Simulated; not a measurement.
# LaO6N3, PBE: a self-consistent calculation at fixed positions

Program: an electronic-structure code (development build), plane waves with its own PAW datasets. The cell is strained, with displaced atoms. It was generated, and needn't be a real material.

## Input

Lengths are in Å, energies in eV and positions fractional. Keys for the starting density, mixing and convergence are left out.

```yaml
crystal:
  lattice:
    - [5.267488, 3.007964, 1.365354]
    - [-5.244239, 2.964249, 1.373096]
    - [-0.026234, -5.932954, 1.28104]
  atoms:
    - { symbol: La, position: [0.270278, 0.244406, 0.252394] }
    - { symbol: O, position: [0.539054, 0.124573, 0.131779] }
    - { symbol: O, position: [0.164498, 0.587317, 0.157392] }
    - { symbol: O, position: [0.149659, 0.131203, 0.532583] }
    - { symbol: O, position: [0.62977, 0.876013, 0.899687] }
    - { symbol: O, position: [0.884436, 0.632566, 0.875019] }
    - { symbol: O, position: [0.856247, 0.858639, 0.603555] }
    - { symbol: "N", position: [0.418457, 0.890264, 0.879452] }
    - { symbol: "N", position: [0.844946, 0.393845, 0.83055] }
    - { symbol: "N", position: [0.908798, 0.90977, 0.444738] }
kpoints:
  mp_grid: { grid: [5, 5, 5], shift: [0.0, 0.5, 0.0] }
magnetization:
  spin_polarized: false
scf:
  occupations: { method: fermi_dirac }
  lower_state_search: "off"
hamiltonian:
  pseudopotentials: { kind: paw }
  xc: pbe
basis:
  ecutwfc: 420
```

## Result

- Free energy: -10798.3071 eV per cell, -1079.8307 eV per atom (its zero depends on the PAW datasets)
- Energy extrapolated to zero smearing: -10798.2900 eV per cell
- Valence electrons: 62
- k-points at the start of the run: 63
- Spin: not polarised

Electrons near each atom are the smooth valence density's integral over a sphere (radii in Å: La 1.40, O 0.95, N 1.02). The spheres may overlap, only waves up to 11 Å⁻¹ are summed, and the values aren't ionic charges.

| Atom | Electrons |
|---|---|
| La 1 | 8.26 |
| O 2 | 6.37 |
| O 3 | 5.74 |
| O 4 | 6.23 |
| O 5 | 5.91 |
| O 6 | 6.02 |
| O 7 | 6.02 |
| N 8 | 6.48 |
| N 9 | 5.60 |
| N 10 | 6.45 |

Long-wave Fourier components of the smooth valence density, as its integral over the cell times exp(-iG·r), in electrons:

| h k l | d, Å | Re | Im |
|---|---|---|---|
| 1 -1 0 | 5.256 | 4.81 | -2.39 |
| 1 0 -1 | 5.194 | 4.95 | -0.99 |
| 0 1 -1 | 5.156 | 5.15 | 2.65 |
| 1 0 0 | 3.687 | 5.03 | 1.57 |
| 0 1 0 | 3.687 | 8.92 | 3.20 |
| 0 0 1 | 3.637 | 5.45 | 1.59 |
| 2 -1 -1 | 3.030 | -8.88 | -3.39 |
| 1 1 -1 | 3.015 | -18.3 | 1.37 |
| 1 -2 1 | 3.007 | -8.74 | 2.73 |
| 1 -1 -1 | 2.998 | -18.9 | 0.91 |
| 1 -1 1 | 2.984 | -17.9 | 0.06 |
| 1 1 -2 | 2.973 | -10.6 | 3.57 |
| 2 -2 0 | 2.628 | 14.8 | -0.60 |
| 2 0 -1 | 2.620 | 11.3 | -3.46 |

This state isn't known to be the ground state.
